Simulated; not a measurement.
# EuReO6Ba2, r2SCAN: a self-consistent calculation at fixed positions

Program: an electronic-structure code (development build), plane waves with its own PAW datasets. The cell is a slab in vacuum. It was generated, and needn't be a real material.

## Input

Lengths are in Å, energies in eV and positions fractional. Keys for the starting density, mixing and convergence are left out.

```yaml
crystal:
  lattice:
    - [5.753103, 0.0, 0.0]
    - [2.860447, 5.293188, 0.0]
    - [0.0, 0.0, 19.22394]
  atoms:
    - { symbol: Eu, position: [0.610798, 0.628653, 0.092275], spin: 7.0 }
    - { symbol: Re, position: [0.246203, 0.29291, 0.212626], spin: 2.0 }
    - { symbol: O, position: [0.273992, 0.805025, 0.037402] }
    - { symbol: O, position: [0.440582, 0.432931, 0.156905] }
    - { symbol: O, position: [0.917894, 0.439658, 0.157841] }
    - { symbol: O, position: [0.794974, 0.787858, 0.028072] }
    - { symbol: O, position: [0.814689, 0.27311, 0.035381] }
    - { symbol: O, position: [0.433912, 0.962873, 0.154334] }
    - { symbol: Ba, position: [0.287124, 0.293456, 0.030038] }
    - { symbol: Ba, position: [0.961174, 0.94961, 0.153304] }
kpoints:
  mp_grid: { grid: [4, 4, 1], shift: [0.5, 0.5, 0.0] }
magnetization:
  spin_polarized: true
scf:
  occupations: { method: fermi_dirac }
hamiltonian:
  pseudopotentials: { kind: paw }
  xc: r2scan
basis:
  ecutwfc: 500
```

## Result

- Free energy: -35000.3103 eV per cell, -3500.0310 eV per atom (its zero depends on the PAW datasets)
- Energy extrapolated to zero smearing: -35000.2367 eV per cell
- Valence electrons: 88
- k-points at the start of the run: 8
- Spin: collinear
- Total spin moment of the cell: about 8.0 μB

Electrons near each atom are the smooth valence density's integral over a sphere (radii in Å: Eu 1.40, Re 1.40, O 0.95, Ba 1.40). The spheres may overlap, only waves up to 11 Å⁻¹ are summed, and the values aren't ionic charges. The spin moments are the program's own, from other spheres that don't overlap.

| Atom | Electrons | Spin moment, μB |
|---|---|---|
| Eu 1 | 15.47 | 5.56 |
| Re 2 | 13.49 | 1.47 |
| O 3 | 5.58 | -0.47 |
| O 4 | 5.66 | 0.09 |
| O 5 | 5.74 | 0.05 |
| O 6 | 5.49 | -0.61 |
| O 7 | 5.52 | -0.52 |
| O 8 | 5.67 | 0.09 |
| Ba 9 | 7.32 | 0.01 |
| Ba 10 | 7.36 | 0.02 |

Long-wave Fourier components of the smooth valence density, as the integral over the cell of the density times exp(-iG·r), in electrons:

| h k l | d, Å | Re | Im |
|---|---|---|---|
| 0 0 1 | 19.224 | 60.0 | -51.8 |
| 0 0 2 | 9.612 | 8.57 | -55.8 |
| 0 0 3 | 6.408 | -14.5 | -24.2 |
| 0 1 0 | 5.293 | -10.5 | -3.67 |
| 0 1 1 | 5.103 | -13.6 | 11.1 |
| 0 1 -1 | 5.103 | 0.01 | -3.04 |
| 1 0 0 | 5.061 | -7.67 | -4.29 |
| 1 1 0 | 5.048 | -9.68 | -10.6 |
| 1 0 1 | 4.894 | -13.5 | 7.86 |
| 1 0 -1 | 4.894 | 0.54 | -1.07 |
| 1 1 1 | 4.883 | -6.71 | -1.19 |
| 1 1 -1 | 4.883 | 3.36 | -19.3 |
| 0 0 4 | 4.806 | -2.95 | -1.25 |
| 0 1 2 | 4.637 | 2.27 | 21.2 |

This state isn't known to be the ground state.
